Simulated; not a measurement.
# F16Cs4As4, r2SCAN: a self-consistent calculation at fixed positions

Program: an electronic-structure code (development build), plane waves with its own PAW datasets. The cell is strained, with displaced atoms. It was generated, and needn't be a real material.

## Input

Lengths are in Å, energies in eV and positions fractional. Keys for the starting density, mixing and convergence are left out.

```yaml
crystal:
  lattice:
    - [6.649253, 0.031818, 0.215065]
    - [0.047002, 9.285621, -0.243305]
    - [-2.938694, -0.211997, 7.69166]
  atoms:
    - { symbol: F, position: [0.543267, 0.477154, 0.69704] }
    - { symbol: F, position: [0.538999, 0.97683, 0.708127] }
    - { symbol: F, position: [0.452031, 0.225941, 0.302037] }
    - { symbol: F, position: [0.450047, 0.7282, 0.295219] }
    - { symbol: Cs, position: [0.099543, 0.391895, 0.786104] }
    - { symbol: Cs, position: [0.100233, 0.900927, 0.781935] }
    - { symbol: Cs, position: [0.91151, 0.14824, 0.214963] }
    - { symbol: Cs, position: [0.91184, 0.65697, 0.226347] }
    - { symbol: F, position: [0.489858, 0.184116, 0.870033] }
    - { symbol: F, position: [0.494696, 0.681886, 0.870593] }
    - { symbol: F, position: [0.497746, 0.429118, 0.127186] }
    - { symbol: F, position: [0.49339, 0.931563, 0.121418] }
    - { symbol: As, position: [0.550192, 0.146012, 0.686338] }
    - { symbol: As, position: [0.55586, 0.651522, 0.695684] }
    - { symbol: As, position: [0.454259, 0.407007, 0.313589] }
    - { symbol: As, position: [0.459306, 0.894566, 0.305808] }
    - { symbol: F, position: [0.849736, 0.160462, 0.837074] }
    - { symbol: F, position: [0.835113, 0.657296, 0.831357] }
    - { symbol: F, position: [0.146933, 0.411749, 0.170284] }
    - { symbol: F, position: [0.159586, 0.919634, 0.16372] }
    - { symbol: F, position: [0.241773, 0.140521, 0.591456] }
    - { symbol: F, position: [0.230153, 0.648777, 0.590261] }
    - { symbol: F, position: [0.770953, 0.382873, 0.403835] }
    - { symbol: F, position: [0.769912, 0.894412, 0.411481] }
kpoints:
  mp_grid: { grid: [3, 2, 3], shift: [0.5, 0.0, 0.5] }
magnetization:
  spin_polarized: false
scf:
  occupations: { method: fermi_dirac }
  lower_state_search: "off"
hamiltonian:
  pseudopotentials: { kind: paw }
  xc: r2scan
basis:
  ecutwfc: 500
```

## Result

- Free energy: -55170.8643 eV per cell, -2298.7860 eV per atom (its zero depends on the PAW datasets)
- Energy extrapolated to zero smearing: -55170.8643 eV per cell
- Valence electrons: 208
- k-points at the start of the run: 10
- Spin: not polarised

Electrons near each atom are the smooth valence density's integral over a sphere (radii in Å: F 0.96, Cs 1.40, As 1.40). The spheres may overlap, only waves up to 11 Å⁻¹ are summed, and the values aren't ionic charges.

| Atom | Electrons |
|---|---|
| F 1 | 6.88 |
| F 2 | 6.91 |
| F 3 | 6.82 |
| F 4 | 6.98 |
| Cs 5 | 6.69 |
| Cs 6 | 6.69 |
| Cs 7 | 6.70 |
| Cs 8 | 6.69 |
| F 9 | 6.82 |
| F 10 | 6.88 |
| F 11 | 6.83 |
| F 12 | 6.85 |
| As 13 | 15.94 |
| As 14 | 16.30 |
| As 15 | 15.53 |
| As 16 | 16.47 |
| F 17 | 6.74 |
| F 18 | 6.78 |
| F 19 | 6.73 |
| F 20 | 6.74 |
| F 21 | 6.74 |
| F 22 | 6.72 |
| F 23 | 6.72 |
| F 24 | 6.73 |

Long-wave Fourier components of the smooth valence density, as its integral over the cell times exp(-iG·r), in electrons:

| h k l | d, Å | Re | Im |
|---|---|---|---|
| 0 1 0 | 9.276 | 1.13 | 0.36 |
| 0 0 1 | 7.775 | -12.7 | 0.15 |
| 1 0 0 | 6.288 | -62.0 | -0.81 |
| 0 1 -1 | 6.117 | 0.55 | -0.63 |
| 1 0 -1 | 5.926 | 28.2 | 0.24 |
| 0 1 1 | 5.812 | 0.68 | 0.66 |
| 1 -1 0 | 5.225 | 0.35 | 0.68 |
| 1 1 0 | 5.184 | -0.37 | -2.13 |
| 1 1 -1 | 5.067 | -0.83 | -1.15 |
| 1 -1 -1 | 4.924 | -1.15 | 0.24 |
| 0 2 0 | 4.638 | -0.50 | -0.06 |
| 1 0 1 | 4.256 | 1.51 | -2.11 |
| 0 2 -1 | 4.077 | -60.9 | 9.68 |
| 1 0 -2 | 3.930 | 53.9 | -0.41 |

This state isn't known to be the ground state.
